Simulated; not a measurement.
# WGa, r2SCAN: a self-consistent calculation at fixed positions

Program: an electronic-structure code (development build), plane waves with its own PAW datasets. The system is an isolated atom, molecule or cluster in a periodic box.

## Input

Lengths are in Å, energies in eV and positions fractional. Keys for the starting density, mixing and convergence are left out.

```yaml
crystal:
  lattice:
    - [10.772106, 0.0, 0.0]
    - [0.0, 12.417129, 0.0]
    - [0.0, 0.0, 12.608906]
  atoms:
    - { symbol: W, position: [0.22358, 0.255572, 0.016244] }
    - { symbol: Ga, position: [0.029934, 0.396959, 0.911892] }
kpoints:
  mp_grid: { grid: [1, 1, 1], shift: [0.0, 0.0, 0.0] }
magnetization:
  spin_polarized: false
scf:
  occupations: { method: fermi_dirac }
  lower_state_search: "off"
hamiltonian:
  pseudopotentials: { kind: paw }
  xc: r2scan
basis:
  ecutwfc: 500
```

## Result

- Free energy: -14175.2168 eV per cell, -7087.6084 eV per atom (its zero depends on the PAW datasets)
- Energy extrapolated to zero smearing: -14175.0578 eV per cell
- Valence electrons: 27
- k-points at the start of the run: 1
- Spin: not polarised

Electrons near each atom are the smooth valence density's integral over a sphere (radii in Å: W 1.40, Ga 1.40). The spheres may overlap, only waves up to 11 Å⁻¹ are summed, and the values aren't ionic charges.

| Atom | Electrons |
|---|---|
| W 1 | 11.87 |
| Ga 2 | 11.49 |

Long-wave Fourier components of the smooth valence density, as its integral over the cell times exp(-iG·r), in electrons:

| h k l | d, Å | Re | Im |
|---|---|---|---|
| 0 0 1 | 12.609 | 24.1 | 5.23 |
| 0 1 0 | 12.417 | -10.5 | -21.0 |
| 1 0 0 | 10.772 | 14.4 | -15.4 |
| 0 1 1 | 8.847 | -6.18 | -24.1 |
| 0 1 -1 | 8.847 | -11.4 | -14.0 |
| 1 0 1 | 8.190 | 12.2 | -8.35 |
| 1 0 -1 | 8.190 | 12.3 | -20.4 |
| 1 1 0 | 8.137 | -23.4 | -7.03 |
| 1 -1 0 | 8.137 | 4.29 | 11.6 |
| 1 1 1 | 6.837 | -18.4 | -10.4 |
| 1 1 -1 | 6.837 | -23.6 | -1.69 |
| 1 -1 1 | 6.837 | 0.70 | 4.70 |
| 1 -1 -1 | 6.837 | 9.45 | 15.3 |
| 0 0 2 | 6.304 | 16.8 | 8.05 |

A later search on this cell and these settings reached a state 54 meV per atom lower, so the state above isn't the ground state.
